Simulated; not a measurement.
# Gd2, r2SCAN: a self-consistent calculation at fixed positions

Program: an electronic-structure code (development build), plane waves with its own PAW datasets. The system is an isolated atom, molecule or cluster in a periodic box.

## Input

Lengths are in Å, energies in eV and positions fractional. Keys for the starting density, mixing and convergence are left out.

```yaml
crystal:
  lattice:
    - [12.182788, 0.0, 0.0]
    - [0.0, 15.634362, 0.0]
    - [0.0, 0.0, 11.958964]
  atoms:
    - { symbol: Gd, position: [0.783705, 0.66171, 0.183555] }
    - { symbol: Gd, position: [0.638634, 0.388732, 0.120788] }
kpoints:
  mp_grid: { grid: [1, 1, 1], shift: [0.0, 0.0, 0.0] }
magnetization:
  spin_polarized: false
scf:
  occupations: { method: fermi_dirac, width: 0.0382 }
  lower_state_search: standard
hamiltonian:
  pseudopotentials: { kind: paw }
  xc: r2scan
basis:
  ecutwfc: 500
```

## Result

- Free energy: -18671.8398 eV per cell, -9335.9199 eV per atom (its zero depends on the PAW datasets)
- Energy extrapolated to zero smearing: -18671.8398 eV per cell
- Valence electrons: 36
- k-points at the start of the run: 1
- Spin: not polarised

Electrons near each atom are the smooth valence density's integral over a sphere (radii in Å: Gd 1.40). The spheres may overlap, only waves up to 11 Å⁻¹ are summed, and the values aren't ionic charges.

| Atom | Electrons |
|---|---|
| Gd 1 | 15.73 |
| Gd 2 | 15.73 |

Long-wave Fourier components of the smooth valence density, as its integral over the cell times exp(-iG·r), in electrons:

| h k l | d, Å | Re | Im |
|---|---|---|---|
| 0 1 0 | 15.634 | -22.6 | 3.61 |
| 1 0 0 | 12.183 | -7.44 | 29.9 |
| 0 0 1 | 11.959 | 19.4 | -27.4 |
| 1 1 0 | 9.610 | 0.73 | -8.48 |
| 1 -1 0 | 9.610 | 12.0 | -28.3 |
| 0 1 1 | 9.499 | -7.25 | 14.8 |
| 0 1 -1 | 9.499 | -18.4 | -18.9 |
| 1 0 1 | 8.534 | 17.0 | 19.7 |
| 1 0 -1 | 8.534 | -29.5 | 11.5 |
| 0 2 0 | 7.817 | -4.37 | 1.43 |
| 1 1 1 | 7.491 | -1.50 | -1.27 |
| 1 1 -1 | 7.491 | 12.1 | -7.10 |
| 1 -1 1 | 7.491 | -16.5 | -26.6 |
| 1 -1 -1 | 7.491 | 25.8 | -5.57 |

This state isn't known to be the ground state.
